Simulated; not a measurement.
# Ag, a composed functional: a self-consistent calculation at fixed positions

Program: an electronic-structure code (development build), plane waves with its own PAW datasets. The system is an isolated atom, molecule or cluster in a periodic box.

## Input

Lengths are in Å, energies in eV and positions fractional. Keys for the starting density, mixing and convergence are left out.

```yaml
crystal:
  lattice:
    - [9.141354, 0.0, 0.0]
    - [0.0, 10.324594, 0.0]
    - [0.0, 0.0, 11.411457]
  atoms:
    - { symbol: Ag, position: [0.138059, 0.647388, 0.542681] }
kpoints:
  mp_grid: { grid: [1, 1, 1], shift: [0.0, 0.0, 0.0] }
magnetization:
  spin_polarized: false
scf:
  occupations: { method: fermi_dirac }
  lower_state_search: "off"
hamiltonian:
  pseudopotentials: { kind: paw }
  xc:
    exchange: { pbe: { weight: 1.0, kappa: 0.821, mu: 0.1034 } }
    correlation: lyp
basis:
  ecutwfc: 420
```

## Result

- Free energy: -7490.6204 eV per cell, -7490.6204 eV per atom (its zero depends on the PAW datasets)
- Energy extrapolated to zero smearing: -7490.5511 eV per cell
- Valence electrons: 19
- k-points at the start of the run: 1
- Spin: not polarised

Electrons near each atom are the smooth valence density's integral over a sphere (radii in Å: Ag 1.40). The spheres may overlap, only waves up to 11 Å⁻¹ are summed, and the values aren't ionic charges.

| Atom | Electrons |
|---|---|
| Ag 1 | 17.77 |

Long-wave Fourier components of the smooth valence density, as its integral over the cell times exp(-iG·r), in electrons:

| h k l | d, Å | Re | Im |
|---|---|---|---|
| 0 0 1 | 11.412 | -17.7 | 4.87 |
| 0 1 0 | 10.325 | -11.0 | 14.6 |
| 1 0 0 | 9.141 | 11.7 | -13.8 |
| 0 1 1 | 7.656 | 6.50 | -16.4 |
| 0 1 -1 | 7.656 | 14.0 | -10.8 |
| 1 0 1 | 7.135 | -7.37 | 15.9 |
| 1 0 -1 | 7.135 | -14.4 | 9.86 |
| 1 1 0 | 6.844 | 3.84 | 16.9 |
| 1 -1 0 | 6.844 | -17.3 | -1.02 |
| 1 1 1 | 5.870 | -7.94 | -14.9 |
| 1 1 -1 | 5.870 | 0.77 | -16.8 |
| 1 -1 1 | 5.870 | 16.5 | -3.51 |
| 1 -1 -1 | 5.870 | 16.0 | 5.41 |
| 0 0 2 | 5.706 | 14.4 | -8.55 |

This state isn't known to be the ground state.
